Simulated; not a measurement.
# Ru2K2O8, revPBE: a self-consistent calculation at fixed positions

Program: an electronic-structure code (development build), plane waves with its own PAW datasets. The cell is disordered. It was generated, and needn't be a real material.

## Input

Lengths are in Å, energies in eV and positions fractional. Keys for the starting density, mixing and convergence are left out.

```yaml
crystal:
  lattice:
    - [6.548384, -1.223711, 1.443742]
    - [0.44808, 6.942542, -0.866378]
    - [-0.315557, 0.752597, 4.537222]
  atoms:
    - { symbol: Ru, position: [0.526955, 0.313264, 0.126096] }
    - { symbol: Ru, position: [0.869468, 0.574909, 0.342971] }
    - { symbol: K, position: [0.621739, 0.959225, 0.647021] }
    - { symbol: K, position: [0.153229, 0.198569, 0.69505] }
    - { symbol: O, position: [0.964108, 0.750915, 0.850568] }
    - { symbol: O, position: [0.875067, 0.945677, 0.105632] }
    - { symbol: O, position: [0.181683, 0.735797, 0.536863] }
    - { symbol: O, position: [0.220241, 0.688161, 0.94411] }
    - { symbol: O, position: [0.183892, 0.446256, 0.176737] }
    - { symbol: O, position: [0.358769, 0.872904, 0.185591] }
    - { symbol: O, position: [0.557875, 0.543903, 0.693025] }
    - { symbol: O, position: [0.536867, 0.657766, 0.250807] }
kpoints:
  mp_grid: { grid: [3, 3, 4], shift: [0.5, 0.5, 0.0] }
magnetization:
  spin_polarized: false
scf:
  occupations: { method: gaussian, width: 0.0263 }
  lower_state_search: "off"
hamiltonian:
  pseudopotentials: { kind: paw }
  xc: revpbe
total_charge: -1
basis:
  ecutwfc: 420
```

## Result

- Free energy: -19362.9389 eV per cell, -1613.5782 eV per atom (its zero depends on the PAW datasets)
- Energy extrapolated to zero smearing: -19362.9355 eV per cell
- Valence electrons: 99
- k-points at the start of the run: 19
- Spin: not polarised

Electrons near each atom are the smooth valence density's integral over a sphere (radii in Å: Ru 1.40, K 1.40, O 0.95). The spheres may overlap, only waves up to 11 Å⁻¹ are summed, and the values aren't ionic charges.

| Atom | Electrons |
|---|---|
| Ru 1 | 14.54 |
| Ru 2 | 14.37 |
| K 3 | 7.85 |
| K 4 | 7.83 |
| O 5 | 5.25 |
| O 6 | 5.33 |
| O 7 | 5.26 |
| O 8 | 5.18 |
| O 9 | 5.33 |
| O 10 | 5.27 |
| O 11 | 5.28 |
| O 12 | 5.24 |

Long-wave Fourier components of the smooth valence density, as its integral over the cell times exp(-iG·r), in electrons:

| h k l | d, Å | Re | Im |
|---|---|---|---|
| 0 1 0 | 6.929 | -15.6 | 14.9 |
| 1 0 0 | 6.698 | -4.74 | 0.20 |
| 1 -1 0 | 5.216 | 1.99 | -12.9 |
| 0 0 1 | 4.574 | 5.33 | -13.9 |
| 1 1 0 | 4.496 | -1.61 | 9.91 |
| 1 0 1 | 4.007 | 0.55 | 0.37 |
| 0 1 1 | 3.913 | 1.75 | 8.23 |
| 0 1 -1 | 3.728 | 1.95 | -18.9 |
| 1 0 -1 | 3.583 | -9.93 | -9.60 |
| 1 -1 1 | 3.534 | -5.25 | 3.13 |
| 0 2 0 | 3.465 | -3.70 | -1.33 |
| 1 1 1 | 3.407 | 11.6 | 16.6 |
| 1 -1 -1 | 3.351 | 12.3 | -6.34 |
| 2 0 0 | 3.349 | 7.80 | -6.40 |

This state isn't known to be the ground state.
